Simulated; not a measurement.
# B4Ho2, r2SCAN with spin-orbit coupling: a self-consistent calculation at fixed positions

Program: an electronic-structure code (development build), plane waves with its own PAW datasets. The cell is strained, with displaced atoms. It was generated, and needn't be a real material.

## Input

Lengths are in Å, energies in eV and positions fractional. Keys for the starting density, mixing and convergence are left out.

```yaml
crystal:
  lattice:
    - [4.82948, 2.884991, 0.256202]
    - [-1.672051, 2.992766, -0.002658]
    - [0.150416, 0.083277, 3.935316]
  atoms:
    - { symbol: B, position: [0.170026, 0.509836, 0.493557] }
    - { symbol: B, position: [0.660546, 0.000534, 0.502199] }
    - { symbol: B, position: [0.334704, 0.994621, 0.494011] }
    - { symbol: B, position: [0.83602, 0.502854, 0.497179] }
    - { symbol: Ho, position: [0.005154, 0.995865, 0.997166], spin: 4, spin_axis: [0.39374, 0.56778, -0.72291] }
    - { symbol: Ho, position: [0.504163, 0.512748, 0.991804], spin: 4, spin_axis: [0.39374, 0.56778, -0.72291] }
kpoints:
  mp_grid: { grid: [3, 5, 5], shift: [0.5, 0.0, 0.0] }
magnetization:
  noncollinear: true
  spin_orbit: true
scf:
  occupations: { method: fermi_dirac }
hamiltonian:
  pseudopotentials: { kind: paw_fr }
  xc: r2scan
basis:
  ecutwfc: 500
```

## Result

- Free energy: -23251.2776 eV per cell, -3875.2129 eV per atom (its zero depends on the PAW datasets)
- Energy extrapolated to zero smearing: -23251.2460 eV per cell
- Valence electrons: 54
- k-points at the start of the run: 75
- Spin: spinor wavefunctions
- Total spin moment of the cell: about (3.2, 4.6, -5.8) μB

Electrons near each atom are the smooth valence density's integral over a sphere (radii in Å: B 1.15, Ho 1.40). The spheres may overlap, only waves up to 11 Å⁻¹ are summed, and the values aren't ionic charges. The spin moments are the program's own, under a smooth weight round each atom that overlaps its neighbours', so an atom can show some of a neighbour's spin and they needn't add up to the total.

| Atom | Electrons | Spin moment (x, y, z), μB |
|---|---|---|
| B 1 | 2.90 | 0.00, 0.00, 0.00 |
| B 2 | 2.89 | 0.00, 0.00, -0.01 |
| B 3 | 2.93 | 0.00, 0.00, -0.01 |
| B 4 | 2.87 | 0.00, 0.00, 0.00 |
| Ho 5 | 18.94 | 1.52, 2.19, -2.79 |
| Ho 6 | 18.96 | 1.52, 2.19, -2.79 |

Long-wave Fourier components of the smooth valence density, as the integral over the cell of the density times exp(-iG·r), in electrons:

| h k l | d, Å | Re | Im |
|---|---|---|---|
| 1 0 0 | 5.607 | -0.11 | -0.19 |
| 0 0 1 | 3.923 | 23.7 | 0.94 |
| 0 1 0 | 3.427 | 0.04 | 1.75 |
| 1 0 1 | 3.358 | -0.03 | -0.55 |
| 1 0 -1 | 3.088 | 0.20 | 0.46 |
| 1 1 0 | 2.962 | 23.7 | -1.46 |
| 1 -1 0 | 2.887 | 23.2 | -0.09 |
| 2 0 0 | 2.803 | 23.0 | -1.48 |
| 0 1 -1 | 2.585 | 0.08 | 1.50 |
| 0 1 1 | 2.576 | -0.02 | 0.78 |
| 1 1 1 | 2.416 | 24.3 | -0.47 |
| 2 0 1 | 2.384 | 24.0 | -0.51 |
| 1 -1 1 | 2.381 | 24.0 | 0.78 |
| 1 1 -1 | 2.316 | 23.1 | -2.01 |

This state isn't known to be the ground state. An open f shell has many self-consistent states, and a run often ends in a higher one.
